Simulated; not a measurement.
# Te2Au2Rb2, a composed functional: a self-consistent calculation at fixed positions

Program: an electronic-structure code (development build), plane waves with its own PAW datasets. The cell is strained, with displaced atoms. It was generated, and needn't be a real material.

## Input

Lengths are in Å, energies in eV and positions fractional. Keys for the starting density, mixing and convergence are left out.

```yaml
crystal:
  lattice:
    - [5.974618, -0.003001, 0.002446]
    - [-0.002567, 5.099863, 0.011747]
    - [0.002969, 0.016667, 7.339875]
  atoms:
    - { symbol: Te, position: [0.245348, 0.990978, 0.304744] }
    - { symbol: Te, position: [0.755846, 0.004948, 0.693653] }
    - { symbol: Au, position: [0.995807, 0.993253, 0.001009] }
    - { symbol: Au, position: [0.507672, 0.001026, 0.004721] }
    - { symbol: Rb, position: [0.267238, 0.492625, 0.69709] }
    - { symbol: Rb, position: [0.727242, 0.502218, 0.292975] }
kpoints:
  mp_grid: { grid: [2, 2, 2], shift: [0, 0, 0] }
magnetization:
  spin_polarized: false
scf:
  occupations: { method: fermi_dirac }
hamiltonian:
  pseudopotentials: { kind: paw }
  xc: { exchange: pbesol, correlation: pbesol, exx: { coeff: 0.101 } }
basis:
  ecutwfc: 420
```

## Result

The hybrid ran on the mesh above. Its free energy and density were then corrected to a 3×4×3 mesh, by adding the change that a PBEsol run showed between the two meshes.

- Free energy: -46321.0528 eV per cell, -7720.1755 eV per atom (its zero depends on the PAW datasets)
- Valence electrons: 88
- k-points at the start of the run: 8
- Spin: not polarised

Electrons near each atom are the smooth valence density's integral over a sphere (radii in Å: Te 1.40, Au 1.40, Rb 1.40). The spheres may overlap, only waves up to 11 Å⁻¹ are summed, and the values aren't ionic charges.

| Atom | Electrons |
|---|---|
| Te 1 | 14.12 |
| Te 2 | 14.12 |
| Au 3 | 17.82 |
| Au 4 | 17.81 |
| Rb 5 | 7.45 |
| Rb 6 | 7.45 |

Long-wave Fourier components of the smooth valence density, as the integral over the cell of the density times exp(-iG·r), in electrons:

| h k l | d, Å | Re | Im |
|---|---|---|---|
| 0 0 1 | 7.340 | 20.4 | -0.82 |
| 1 0 0 | 5.975 | -0.85 | 1.21 |
| 0 1 0 | 5.100 | 44.8 | 0.69 |
| 1 0 1 | 4.635 | -11.7 | 2.07 |
| 1 0 -1 | 4.632 | 12.1 | 0.74 |
| 0 1 1 | 4.197 | 26.0 | 0.05 |
| 0 1 -1 | 4.179 | 23.3 | 0.94 |
| 1 -1 0 | 3.881 | 1.43 | 0.37 |
| 1 1 0 | 3.877 | 2.74 | 1.78 |
| 0 0 2 | 3.670 | 1.71 | -1.71 |
| 1 -1 -1 | 3.435 | 28.3 | -0.66 |
| 1 1 1 | 3.434 | -29.5 | 1.02 |
| 1 -1 1 | 3.427 | -29.0 | 0.55 |
| 1 1 -1 | 3.422 | 27.8 | 1.40 |

This state isn't known to be the ground state.
